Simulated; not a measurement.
# Zn8Ge8Li16, a composed functional: a self-consistent calculation at fixed positions

Program: an electronic-structure code (development build), plane waves with its own PAW datasets. The cell is strained, with displaced atoms. It was generated, and needn't be a real material.

## Input

Lengths are in Å, energies in eV and positions fractional. Keys for the starting density, mixing and convergence are left out.

```yaml
crystal:
  lattice:
    - [0.046504, 6.338454, 6.255976]
    - [9.462476, 0.167926, 3.029818]
    - [6.360712, 0.007347, -6.21682]
  atoms:
    - { symbol: Zn, position: [0.744987, 0.389166, 0.174814] }
    - { symbol: Zn, position: [0.268809, 0.361267, 0.203995] }
    - { symbol: Zn, position: [0.734355, 0.383173, 0.67509] }
    - { symbol: Zn, position: [0.738682, 0.883984, 0.435117] }
    - { symbol: Zn, position: [0.240614, 0.37244, 0.680985] }
    - { symbol: Zn, position: [0.239846, 0.871326, 0.438075] }
    - { symbol: Zn, position: [0.746275, 0.883655, 0.942101] }
    - { symbol: Zn, position: [0.237363, 0.875289, 0.925116] }
    - { symbol: Ge, position: [0.503161, 0.243951, 0.124382] }
    - { symbol: Ge, position: [0.00519, 0.249619, 0.122602] }
    - { symbol: Ge, position: [0.500097, 0.249353, 0.620006] }
    - { symbol: Ge, position: [0.501236, 0.755536, 0.388843] }
    - { symbol: Ge, position: [0.976906, 0.257629, 0.619243] }
    - { symbol: Ge, position: [0.979784, 0.763008, 0.360664] }
    - { symbol: Ge, position: [0.503799, 0.748997, 0.879335] }
    - { symbol: Ge, position: [0.992482, 0.76075, 0.857386] }
    - { symbol: Li, position: [0.006539, 0.991976, 0.01228] }
    - { symbol: Li, position: [0.509733, 0.005428, 0.002155] }
    - { symbol: Li, position: [0.990193, 0.99574, 0.505978] }
    - { symbol: Li, position: [0.983372, 0.507833, 0.240164] }
    - { symbol: Li, position: [0.503679, 0.003917, 0.503618] }
    - { symbol: Li, position: [0.485178, 0.506089, 0.242227] }
    - { symbol: Li, position: [0.001959, 0.502321, 0.740805] }
    - { symbol: Li, position: [0.493818, 0.500307, 0.744915] }
    - { symbol: Li, position: [0.242518, 0.12995, 0.057418] }
    - { symbol: Li, position: [0.760322, 0.118638, 0.066648] }
    - { symbol: Li, position: [0.264072, 0.110675, 0.581816] }
    - { symbol: Li, position: [0.247568, 0.631059, 0.307531] }
    - { symbol: Li, position: [0.744608, 0.13111, 0.555774] }
    - { symbol: Li, position: [0.752717, 0.622164, 0.320599] }
    - { symbol: Li, position: [0.239517, 0.638104, 0.803338] }
    - { symbol: Li, position: [0.755878, 0.622706, 0.807634] }
kpoints:
  mp_grid: { grid: [3, 3, 3], shift: [0.0, 0.5, 0.0] }
magnetization:
  spin_polarized: false
scf:
  occupations: { method: cold, width: 0.0232 }
  lower_state_search: "off"
hamiltonian:
  pseudopotentials: { kind: paw }
  xc:
    exchange: { pbe: { weight: 1.0, kappa: 0.844, mu: 0.2442 } }
    correlation: { pbe: { weight: 1.0, beta: 0.0636 } }
basis:
  ecutwfc: 420
```

## Result

- Free energy: -64405.8059 eV per cell, -2012.6814 eV per atom (its zero depends on the PAW datasets)
- Energy extrapolated to zero smearing: -64405.8056 eV per cell
- Valence electrons: 256
- k-points at the start of the run: 14
- Spin: not polarised

Electrons near each atom are the smooth valence density's integral over a sphere (radii in Å: Zn 1.40, Ge 1.40, Li 1.40). The spheres may overlap, only waves up to 11 Å⁻¹ are summed, and the values aren't ionic charges.

| Atom | Electrons |
|---|---|
| Zn 1 | 11.22 |
| Zn 2 | 11.23 |
| Zn 3 | 11.26 |
| Zn 4 | 11.33 |
| Zn 5 | 11.17 |
| Zn 6 | 11.25 |
| Zn 7 | 11.28 |
| Zn 8 | 11.21 |
| Ge 9 | 12.93 |
| Ge 10 | 12.89 |
| Ge 11 | 12.97 |
| Ge 12 | 12.94 |
| Ge 13 | 12.93 |
| Ge 14 | 12.96 |
| Ge 15 | 12.94 |
| Ge 16 | 12.96 |
| Li 17 | 2.75 |
| Li 18 | 2.74 |
| Li 19 | 2.76 |
| Li 20 | 2.69 |
| Li 21 | 2.76 |
| Li 22 | 2.74 |
| Li 23 | 2.71 |
| Li 24 | 2.70 |
| Li 25 | 2.81 |
| Li 26 | 2.83 |
| Li 27 | 2.75 |
| Li 28 | 2.74 |
| Li 29 | 2.87 |
| Li 30 | 2.80 |
| Li 31 | 2.78 |
| Li 32 | 2.82 |

Long-wave Fourier components of the smooth valence density, as the integral over the cell of the density times exp(-iG·r), in electrons:

| h k l | d, Å | Re | Im |
|---|---|---|---|
| 0 1 1 | 7.666 | -0.41 | -0.52 |
| 1 0 -1 | 7.533 | 0.78 | -1.41 |
| 1 1 0 | 7.314 | 0.57 | 1.76 |
| 0 1 0 | 7.063 | 2.99 | 0.17 |
| 1 0 0 | 6.257 | -1.44 | 4.54 |
| 1 -1 -1 | 5.726 | 2.11 | 2.76 |
| 0 0 1 | 5.676 | -2.82 | 0.31 |
| 0 2 1 | 4.817 | 0.54 | -3.49 |
| 1 1 -1 | 4.723 | -1.35 | -3.13 |
| 1 -1 -2 | 4.446 | -0.27 | 4.40 |
| 1 2 0 | 4.388 | 0.07 | 7.80 |
| 1 2 1 | 4.312 | -1.17 | 3.22 |
| 1 1 1 | 4.279 | 1.91 | 2.21 |
| 2 0 -1 | 4.252 | -2.55 | -3.17 |

This state isn't known to be the ground state.
